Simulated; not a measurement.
# Cr4Ni8, r2SCAN: a self-consistent calculation at fixed positions

Program: an electronic-structure code (development build), plane waves with its own PAW datasets. The cell is a slab in vacuum. It was generated, and needn't be a real material.

## Input

Lengths are in Å, energies in eV and positions fractional. Keys for the starting density, mixing and convergence are left out.

```yaml
crystal:
  lattice:
    - [4.39273, 0.0, 0.0]
    - [2.202091, 3.814113, 0.0]
    - [0.0, 0.0, 23.06574676]
  atoms:
    - { symbol: Cr, position: [0.029308, 0.034041, 0.36851181] }
    - { symbol: Cr, position: [0.390136, 0.419895, 0.52721613] }
    - { symbol: Cr, position: [0.369938, 0.405647, 0.4147505] }
    - { symbol: Cr, position: [0.753512, 0.705793, 0.57898049] }
    - { symbol: Ni, position: [0.841032, 0.945653, 0.47175481] }
    - { symbol: Ni, position: [0.276758, 0.194806, 0.6268339] }
    - { symbol: Ni, position: [0.924715, 0.357885, 0.47424707] }
    - { symbol: Ni, position: [0.216785, 0.751366, 0.63148819] }
    - { symbol: Ni, position: [0.370251, 0.927343, 0.46925264] }
    - { symbol: Ni, position: [0.739991, 0.238635, 0.62321238] }
    - { symbol: Ni, position: [0.727135, 0.699942, 0.40004673] }
    - { symbol: Ni, position: [0.061326, 0.075967, 0.5451549] }
kpoints:
  mp_grid: { grid: [5, 5, 1], shift: [0.5, 0.5, 0.0] }
magnetization:
  spin_polarized: false
scf:
  occupations: { method: fermi_dirac }
  lower_state_search: "off"
hamiltonian:
  pseudopotentials: { kind: paw }
  xc: r2scan
efield:
  axis: 3
  dipole_correction: true
basis:
  ecutwfc: 500
```

## Result

- Free energy: -60279.0915 eV per cell, -5023.2576 eV per atom (its zero depends on the PAW datasets)
- Energy extrapolated to zero smearing: -60278.7751 eV per cell
- Valence electrons: 200
- k-points at the start of the run: 13
- Spin: not polarised

Electrons near each atom are the smooth valence density's integral over a sphere (radii in Å: Cr 1.40, Ni 1.38). The spheres may overlap, only waves up to 11 Å⁻¹ are summed, and the values aren't ionic charges.

| Atom | Electrons |
|---|---|
| Cr 1 | 13.08 |
| Cr 2 | 13.71 |
| Cr 3 | 13.56 |
| Cr 4 | 13.58 |
| Ni 5 | 18.99 |
| Ni 6 | 18.35 |
| Ni 7 | 19.53 |
| Ni 8 | 18.24 |
| Ni 9 | 19.25 |
| Ni 10 | 18.48 |
| Ni 11 | 18.33 |
| Ni 12 | 19.09 |

Long-wave Fourier components of the smooth valence density, as its integral over the cell times exp(-iG·r), in electrons:

| h k l | d, Å | Re | Im |
|---|---|---|---|
| 0 0 1 | 23.066 | -169 | 15.2 |
| 0 0 2 | 11.533 | 94.0 | -17.6 |
| 0 0 3 | 7.689 | -14.3 | 3.52 |
| 0 0 4 | 5.766 | -32.5 | 19.1 |
| 0 0 5 | 4.613 | 33.0 | -36.3 |
| 0 0 6 | 3.844 | -2.15 | 37.9 |
| 0 1 0 | 3.814 | 22.2 | -9.82 |
| 1 1 0 | 3.809 | 12.0 | -16.3 |
| 1 0 0 | 3.804 | 17.6 | -2.55 |
| 0 1 1 | 3.763 | -7.41 | 9.62 |
| 0 1 -1 | 3.763 | -30.1 | 6.86 |
| 1 1 1 | 3.758 | -10.5 | 24.8 |
| 1 1 -1 | 3.758 | -4.72 | 5.39 |
| 1 0 1 | 3.753 | -2.13 | -1.88 |

This state isn't known to be the ground state.
